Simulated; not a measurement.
# Bi4Cu4, PBE: a self-consistent calculation at fixed positions

Program: an electronic-structure code (development build), plane waves with its own PAW datasets. The cell is strained, with displaced atoms. It was generated, and needn't be a real material.

## Input

Lengths are in Å, energies in eV and positions fractional. Keys for the starting density, mixing and convergence are left out.

```yaml
crystal:
  lattice:
    - [5.059072, 0.037122, 0.076194]
    - [0.030267, 4.129324, 0.00371]
    - [0.115511, 0.006898, 7.819716]
  atoms:
    - { symbol: Bi, position: [0.244135, 0.488131, 0.183942] }
    - { symbol: Bi, position: [0.748023, 0.494461, 0.816774] }
    - { symbol: Cu, position: [0.247715, 0.00878, 0.422835] }
    - { symbol: Cu, position: [0.750555, 0.992473, 0.576994] }
    - { symbol: Bi, position: [0.257688, 0.978691, 0.761462] }
    - { symbol: Bi, position: [0.742887, 0.008151, 0.235372] }
    - { symbol: Cu, position: [0.990604, 0.507918, 0.485903] }
    - { symbol: Cu, position: [0.491632, 0.505095, 0.502296] }
kpoints:
  mp_grid: { grid: [4, 4, 3], shift: [0.5, 0.5, 0.5] }
magnetization:
  spin_polarized: false
scf:
  occupations: { method: fermi_dirac }
  lower_state_search: "off"
hamiltonian:
  pseudopotentials: { kind: paw }
  xc: pbe
basis:
  ecutwfc: 420
```

## Result

- Free energy: -76086.1729 eV per cell, -9510.7716 eV per atom (its zero depends on the PAW datasets)
- Energy extrapolated to zero smearing: -76086.1357 eV per cell
- Valence electrons: 136
- k-points at the start of the run: 24
- Spin: not polarised

Electrons near each atom are the smooth valence density's integral over a sphere (radii in Å: Bi 1.40, Cu 1.40). The spheres may overlap, only waves up to 11 Å⁻¹ are summed, and the values aren't ionic charges.

| Atom | Electrons |
|---|---|
| Bi 1 | 12.88 |
| Bi 2 | 12.83 |
| Cu 3 | 18.82 |
| Cu 4 | 18.79 |
| Bi 5 | 12.84 |
| Bi 6 | 12.85 |
| Cu 7 | 18.81 |
| Cu 8 | 18.76 |

Long-wave Fourier components of the smooth valence density, as the integral over the cell of the density times exp(-iG·r), in electrons:

| h k l | d, Å | Re | Im |
|---|---|---|---|
| 0 0 1 | 7.817 | -55.3 | -1.36 |
| 1 0 0 | 5.057 | -0.49 | 0.11 |
| 1 0 1 | 4.305 | -13.7 | -2.16 |
| 1 0 -1 | 4.189 | 13.3 | 2.42 |
| 0 1 0 | 4.129 | -0.13 | 0.93 |
| 0 0 2 | 3.909 | 17.1 | 2.06 |
| 0 1 1 | 3.653 | -5.34 | -0.45 |
| 0 1 -1 | 3.649 | 0.22 | -2.64 |
| 1 1 0 | 3.221 | -1.04 | 0.16 |
| 1 -1 0 | 3.176 | -0.34 | -0.24 |
| 1 0 2 | 3.138 | 15.3 | 3.09 |
| 1 0 -2 | 3.049 | -14.2 | -2.65 |
| 1 1 1 | 3.000 | 17.4 | 3.18 |
| 1 -1 1 | 2.960 | 14.1 | 0.72 |

This state isn't known to be the ground state.
